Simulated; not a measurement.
# Au5Sr, PBE: a self-consistent calculation at fixed positions

Program: an electronic-structure code (development build), plane waves with its own PAW datasets. The cell is a known structure type with other elements put in, at an estimated volume. It was generated, and needn't be a real material.

## Input

Lengths are in Å, energies in eV and positions fractional. Keys for the starting density, mixing and convergence are left out.

```yaml
crystal:
  lattice:
    - [5.67423, 0.0, 0.0]
    - [-2.837115, 4.914028, 0.0]
    - [0.0, 0.0, 4.376739]
  atoms:
    - { symbol: Au, position: [0.3333, 0.6667, 0.0] }
    - { symbol: Au, position: [0.6666, 0.3333, 0.0] }
    - { symbol: Sr, position: [0.0, 0.0, 0.0] }
    - { symbol: Au, position: [0.5, 0.0, 0.5] }
    - { symbol: Au, position: [0.5, 0.5, 0.5] }
    - { symbol: Au, position: [0.0, 0.5, 0.5] }
kpoints:
  mp_grid: { grid: [4, 4, 4], shift: [0.0, 0.0, 0.5] }
magnetization:
  spin_polarized: false
scf:
  occupations: { method: fermi_dirac }
  lower_state_search: "off"
hamiltonian:
  pseudopotentials: { kind: paw }
  xc: pbe
basis:
  ecutwfc: 420
```

## Result

- Free energy: -69293.1658 eV per cell, -11548.8610 eV per atom (its zero depends on the PAW datasets)
- Energy extrapolated to zero smearing: -69293.1110 eV per cell
- Valence electrons: 105
- k-points at the start of the run: 14
- Spin: not polarised

Electrons near each atom are the smooth valence density's integral over a sphere (radii in Å: Au 1.40, Sr 1.40). The spheres may overlap, only waves up to 11 Å⁻¹ are summed, and the values aren't ionic charges.

| Atom | Electrons |
|---|---|
| Au 1 | 17.99 |
| Au 2 | 17.99 |
| Sr 3 | 8.01 |
| Au 4 | 17.97 |
| Au 5 | 17.96 |
| Au 6 | 17.96 |

Long-wave Fourier components of the smooth valence density, as its integral over the cell times exp(-iG·r), in electrons:

| h k l | d, Å | Re | Im |
|---|---|---|---|
| 0 1 0 | 4.914 | -24.4 | 0.00 |
| 1 0 0 | 4.914 | -24.4 | 0.00 |
| 1 -1 0 | 4.914 | -24.4 | 0.00 |
| 0 0 1 | 4.377 | -8.37 | 0.00 |
| 0 1 1 | 3.268 | 5.06 | 0.00 |
| 0 1 -1 | 3.268 | 5.06 | 0.00 |
| 1 0 1 | 3.268 | 5.06 | 0.00 |
| 1 0 -1 | 3.268 | 5.06 | 0.00 |
| 1 -1 1 | 3.268 | 5.06 | 0.00 |
| 1 -1 -1 | 3.268 | 5.06 | 0.00 |
| 1 1 0 | 2.837 | 15.3 | 0.01 |
| 1 -2 0 | 2.837 | 15.3 | 0.01 |
| 2 -1 0 | 2.837 | 15.3 | 0.01 |
| 0 2 0 | 2.457 | 22.4 | 0.00 |

This state isn't known to be the ground state.
